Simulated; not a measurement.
# PtCoF6Cr2O4H2, PBE +U: a self-consistent calculation at fixed positions

Program: an electronic-structure code (development build), plane waves with its own PAW datasets. The cell is a stack of two films. It was generated, and needn't be a real material.

## Input

Lengths are in Å, energies in eV and positions fractional. Keys for the starting density, mixing and convergence are left out.

```yaml
crystal:
  lattice:
    - [5.079455, 0.089792, -0.013917]
    - [0.089096, 5.132573, 0.030284]
    - [-0.01911, 0.041908, 7.101375]
  atoms:
    - { symbol: Pt, position: [0.509514, 0.845696, 0.521742], spin: 0.0 }
    - { symbol: Co, position: [0.007484, 0.364335, 0.50702], spin: 3.0 }
    - { symbol: F, position: [0.295971, 0.150608, 0.446257], spin: 0.0 }
    - { symbol: F, position: [0.631686, 0.181212, 0.030363], spin: 0.0 }
    - { symbol: F, position: [0.448956, 0.741742, 0.252706], spin: 0.0 }
    - { symbol: F, position: [0.113699, 0.061502, 0.034099], spin: 0.0 }
    - { symbol: F, position: [0.809328, 0.032733, 0.439809], spin: 0.0 }
    - { symbol: F, position: [0.979744, 0.472654, 0.233639], spin: 0.0 }
    - { symbol: Cr, position: [0.77232, 0.640236, 0.784036], spin: 3.0 }
    - { symbol: Cr, position: [0.277952, 0.123907, 0.787082], spin: 3.0 }
    - { symbol: O, position: [0.136727, 0.776532, 0.853337], spin: 0.0 }
    - { symbol: O, position: [0.639019, 0.988435, 0.701094], spin: 0.0 }
    - { symbol: O, position: [0.414584, 0.463603, 0.713595], spin: 0.0 }
    - { symbol: O, position: [0.946269, 0.29533, 0.86479], spin: 0.0 }
    - { symbol: H, position: [0.308555, 0.587299, 0.755744], spin: 0.0 }
    - { symbol: H, position: [0.798283, 0.157666, 0.803398], spin: 0.0 }
kpoints:
  mp_grid: { grid: [4, 4, 3], shift: [0.0, 0.5, 0.0] }
magnetization:
  spin_polarized: true
scf:
  occupations: { method: fermi_dirac, width: 0.0353 }
hamiltonian:
  pseudopotentials: { kind: paw }
  xc: pbe
  hubbard:
    projectors: all-electron-ortho-atomic
    sites:
      - { species: Co, l: d, u_eff: 6.19 }
      - { species: Cr, l: d, u_eff: 4.63 }
basis:
  ecutwfc: 420
```

## Result

- Free energy: -31530.8285 eV per cell, -1970.6768 eV per atom (its zero depends on the PAW datasets)
- Energy extrapolated to zero smearing: -31530.8190 eV per cell
- Valence electrons: 131
- k-points at the start of the run: 24
- Spin: collinear
- Total spin moment of the cell: about 7.0 μB

Electrons near each atom are the smooth valence density's integral over a sphere (radii in Å: Pt 1.40, Co 1.39, F 0.96, Cr 1.40, O 0.95, H 0.66). The spheres may overlap, only waves up to 11 Å⁻¹ are summed, and the values aren't ionic charges. The spin moments are the program's own, from other spheres that don't overlap.

| Atom | Electrons | Spin moment, μB |
|---|---|---|
| Pt 1 | 18.22 | -0.27 |
| Co 2 | 16.30 | 2.47 |
| F 3 | 6.79 | -0.01 |
| F 4 | 6.53 | -0.33 |
| F 5 | 6.59 | -0.20 |
| F 6 | 6.55 | -0.51 |
| F 7 | 6.74 | 0.00 |
| F 8 | 6.58 | -0.03 |
| Cr 9 | 13.49 | 2.85 |
| Cr 10 | 13.83 | 2.60 |
| O 11 | 5.56 | -0.44 |
| O 12 | 6.14 | -0.19 |
| O 13 | 5.97 | -0.01 |
| O 14 | 5.70 | -0.16 |
| H 15 | 1.41 | 0.00 |
| H 16 | 0.78 | 0.01 |

Long-wave Fourier components of the smooth valence density, as its integral over the cell times exp(-iG·r), in electrons:

| h k l | d, Å | Re | Im |
|---|---|---|---|
| 0 0 1 | 7.101 | -20.2 | 27.9 |
| 0 1 0 | 5.130 | 10.5 | -8.65 |
| 1 0 0 | 5.077 | 1.55 | -1.49 |
| 0 1 1 | 4.182 | -0.01 | -0.67 |
| 1 0 -1 | 4.141 | 7.54 | 2.36 |
| 0 1 -1 | 4.135 | -0.34 | -4.72 |
| 1 0 1 | 4.119 | 6.50 | -4.58 |
| 1 1 0 | 3.674 | -29.4 | -29.7 |
| 0 0 2 | 3.550 | 2.72 | 10.9 |
| 1 -1 0 | 3.547 | -9.38 | 14.9 |
| 1 1 1 | 3.269 | 22.5 | 0.56 |
| 1 1 -1 | 3.257 | 20.3 | 20.0 |
| 1 -1 -1 | 3.189 | -5.06 | -41.1 |
| 1 -1 1 | 3.158 | 19.8 | -15.1 |

This state isn't known to be the ground state.
